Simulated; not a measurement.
# S2BaB2, B3LYP: a self-consistent calculation at fixed positions

Program: an electronic-structure code (development build), plane waves with its own PAW datasets. The cell is a known structure type with other elements put in, then strained and with its atoms displaced. It was generated, and needn't be a real material.

## Input

Lengths are in Å, energies in eV and positions fractional. Keys for the starting density, mixing and convergence are left out.

```yaml
crystal:
  lattice:
    - [-0.016017, 4.217848, -0.00191]
    - [4.18948, -0.016017, -0.018025]
    - [2.112629, 2.10366, -6.016822]
  atoms:
    - { symbol: S, position: [0.767593, 0.271553, 0.490248] }
    - { symbol: S, position: [0.249871, 0.753063, 0.508122] }
    - { symbol: Ba, position: [0.985751, 0.997397, 0.99447] }
    - { symbol: B, position: [0.313462, 0.308058, 0.370689] }
    - { symbol: B, position: [0.689689, 0.687924, 0.621826] }
kpoints:
  mp_grid: { grid: [3, 3, 2], shift: [0, 0, 0] }
magnetization:
  spin_polarized: false
scf:
  occupations: { method: fermi_dirac }
hamiltonian:
  pseudopotentials: { kind: paw }
  xc: b3lyp
basis:
  ecutwfc: 420
```

## Result

The hybrid ran on the mesh above. Its free energy and density were then corrected to a 5×5×3 mesh, by adding the change that a BLYP run showed between the two meshes.

- Free energy: -8090.2460 eV per cell, -1618.0492 eV per atom (its zero depends on the PAW datasets)
- Valence electrons: 28
- k-points at the start of the run: 10
- Spin: not polarised

Electrons near each atom are the smooth valence density's integral over a sphere (radii in Å: S 1.32, Ba 1.40, B 1.15). The spheres may overlap, only waves up to 11 Å⁻¹ are summed, and the values aren't ionic charges.

| Atom | Electrons |
|---|---|
| S 1 | 5.42 |
| S 2 | 5.42 |
| Ba 3 | 7.28 |
| B 4 | 2.42 |
| B 5 | 2.43 |

Long-wave Fourier components of the smooth valence density, as its integral over the cell times exp(-iG·r), in electrons:

| h k l | d, Å | Re | Im |
|---|---|---|---|
| 0 0 1 | 6.007 | -5.98 | 0.12 |
| 1 0 1 | 3.981 | 3.40 | 0.63 |
| 1 0 0 | 3.978 | 3.86 | 0.47 |
| 0 1 1 | 3.966 | 3.39 | 0.22 |
| 0 1 0 | 3.945 | 3.04 | 0.12 |
| 0 0 2 | 3.003 | 8.17 | 0.27 |
| 1 -1 0 | 2.984 | 0.87 | 0.07 |
| 1 1 1 | 2.961 | 0.88 | 1.21 |
| 0 1 2 | 2.907 | 5.71 | 0.36 |
| 1 0 2 | 2.905 | 5.12 | 0.59 |
| 1 0 -1 | 2.903 | 4.86 | 0.11 |
| 0 1 -1 | 2.882 | 5.88 | -0.17 |
| 1 -1 -1 | 2.678 | 5.67 | 0.24 |
| 1 -1 1 | 2.666 | 5.54 | 0.40 |

This state isn't known to be the ground state.
